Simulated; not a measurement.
# PrSi2Au2, r2SCAN: a self-consistent calculation at fixed positions

Program: an electronic-structure code (development build), plane waves with its own PAW datasets. The cell matches entry 1510459 of the Crystallography Open Database, at 1.009 times its volume per atom.

## Input

Lengths are in Å, energies in eV and positions fractional. Keys for the starting density, mixing and convergence are left out.

```yaml
crystal:
  lattice:
    - [0.0, 4.31642, 0.0]
    - [4.31642, 0.0, 0.0]
    - [2.15821, 2.15821, -5.11089]
  atoms:
    - { symbol: Pr, position: [0.0, 0.0, 0.0] }
    - { symbol: Si, position: [0.39, 0.39, 0.22] }
    - { symbol: Si, position: [0.61, 0.61, 0.78] }
    - { symbol: Au, position: [0.75, 0.25, 0.5] }
    - { symbol: Au, position: [0.25, 0.75, 0.5] }
kpoints:
  mp_grid: { grid: [5, 5, 4], shift: [0.0, 0.0, 0.0] }
magnetization:
  spin_polarized: false
scf:
  occupations: { method: gaussian, width: 0.01 }
  lower_state_search: standard
hamiltonian:
  pseudopotentials: { kind: paw }
  xc: r2scan
basis:
  ecutwfc: 500
```

## Result

- Free energy: -34555.5444 eV per cell, -6911.1089 eV per atom (its zero depends on the PAW datasets)
- Energy extrapolated to zero smearing: -34555.5440 eV per cell
- Valence electrons: 59
- k-points at the start of the run: 33
- Spin: not polarised

Electrons near each atom are the smooth valence density's integral over a sphere (radii in Å: Pr 1.40, Si 1.40, Au 1.40). The spheres may overlap, only waves up to 11 Å⁻¹ are summed, and the values aren't ionic charges.

| Atom | Electrons |
|---|---|
| Pr 1 | 10.36 |
| Si 2 | 3.59 |
| Si 3 | 3.59 |
| Au 4 | 18.04 |
| Au 5 | 18.04 |

Long-wave Fourier components of the smooth valence density, as its integral over the cell times exp(-iG·r), in electrons:

| h k l | d, Å | Re | Im |
|---|---|---|---|
| 0 0 1 | 5.111 | -21.5 | 0.00 |
| 0 1 0 | 3.976 | 4.69 | 0.00 |
| 0 1 1 | 3.976 | 4.69 | 0.00 |
| 1 0 0 | 3.976 | 4.69 | 0.00 |
| 1 0 1 | 3.976 | 4.69 | 0.00 |
| 1 1 1 | 3.052 | -16.0 | 0.00 |
| 1 -1 0 | 3.052 | -16.0 | 0.00 |
| 0 1 2 | 2.674 | 5.23 | 0.00 |
| 0 1 -1 | 2.674 | 5.23 | 0.00 |
| 1 0 2 | 2.674 | 5.23 | 0.00 |
| 1 0 -1 | 2.674 | 5.23 | 0.00 |
| 1 1 0 | 2.620 | 25.2 | 0.00 |
| 1 1 2 | 2.620 | 25.2 | 0.00 |
| 1 -1 1 | 2.620 | 25.2 | 0.00 |

This state isn't known to be the ground state.
